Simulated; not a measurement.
# Li2O3Pr, PBEsol with spin-orbit coupling: a self-consistent calculation at fixed positions

Program: an electronic-structure code (development build), plane waves with its own PAW datasets. The cell is strained, with displaced atoms. It was generated, and needn't be a real material.

## Input

Lengths are in Å, energies in eV and positions fractional. Keys for the starting density, mixing and convergence are left out.

```yaml
crystal:
  lattice:
    - [-0.047655, 4.569576, 0.055285]
    - [4.686156, -2.336016, -0.004423]
    - [-0.01695, -0.043383, -3.503075]
  atoms:
    - { symbol: Li, position: [0.596763, 0.261412, 0.560727] }
    - { symbol: Li, position: [0.359698, 0.662844, 0.547478] }
    - { symbol: O, position: [0.483525, 0.016263, 0.024189] }
    - { symbol: O, position: [0.807564, 0.677681, 0.517552] }
    - { symbol: O, position: [0.100585, 0.304022, 0.506093] }
    - { symbol: Pr, position: [0.946155, 0.972326, 0.979159], spin: 2, spin_axis: [-0.00484, -0.01238, -0.99991] }
kpoints:
  mp_grid: { grid: [5, 4, 5], shift: [0.0, 0.0, 0.5] }
magnetization:
  noncollinear: true
  spin_orbit: true
scf:
  occupations: { method: fermi_dirac, width: 0.0126 }
hamiltonian:
  pseudopotentials: { kind: paw_fr }
  xc: pbesol
total_charge: -2
basis:
  ecutwfc: 420
```

## Result

- Free energy: -8924.4623 eV per cell, -1487.4104 eV per atom (its zero depends on the PAW datasets)
- Energy extrapolated to zero smearing: -8924.4612 eV per cell
- Valence electrons: 39
- k-points at the start of the run: 100
- Spin: spinor wavefunctions
- Total spin moment of the cell: about (0.8, 2.5, -0.4) μB

Electrons near each atom are the smooth valence density's integral over a sphere (radii in Å: Li 1.40, O 0.95, Pr 1.40). The spheres may overlap, only waves up to 11 Å⁻¹ are summed, and the values aren't ionic charges. The spin moments are the program's own, under a smooth weight round each atom that overlaps its neighbours', so an atom can show some of a neighbour's spin and they needn't add up to the total.

| Atom | Electrons | Spin moment (x, y, z), μB |
|---|---|---|
| Li 1 | 3.51 | 0.01, 0.03, -0.01 |
| Li 2 | 3.97 | 0.02, 0.05, -0.01 |
| O 3 | 5.74 | 0.02, 0.07, -0.01 |
| O 4 | 5.79 | 0.03, 0.09, -0.01 |
| O 5 | 5.76 | 0.02, 0.06, -0.01 |
| Pr 6 | 11.19 | 0.62, 1.91, -0.28 |

Long-wave Fourier components of the smooth valence density, as its integral over the cell times exp(-iG·r), in electrons:

| h k l | d, Å | Re | Im |
|---|---|---|---|
| 0 1 0 | 4.661 | 8.60 | 0.40 |
| 1 -1 0 | 4.137 | 6.32 | 1.72 |
| 1 0 0 | 4.067 | 5.36 | 3.51 |
| 0 0 1 | 3.502 | -1.82 | 2.26 |
| 0 1 -1 | 2.814 | 14.1 | 1.46 |
| 0 1 1 | 2.786 | 13.4 | 0.34 |
| 1 -1 -1 | 2.697 | -1.97 | -2.35 |
| 1 0 -1 | 2.689 | -1.46 | -0.54 |
| 1 -1 1 | 2.650 | -1.97 | -0.14 |
| 1 0 1 | 2.620 | -2.66 | 0.70 |
| 1 -2 0 | 2.595 | -4.02 | -3.89 |
| 1 1 0 | 2.544 | -4.68 | 0.65 |
| 0 2 0 | 2.331 | -0.28 | -1.25 |
| 2 -1 0 | 2.284 | 15.7 | 6.46 |

This state isn't known to be the ground state. An open f shell has many self-consistent states, and a run often ends in a higher one.
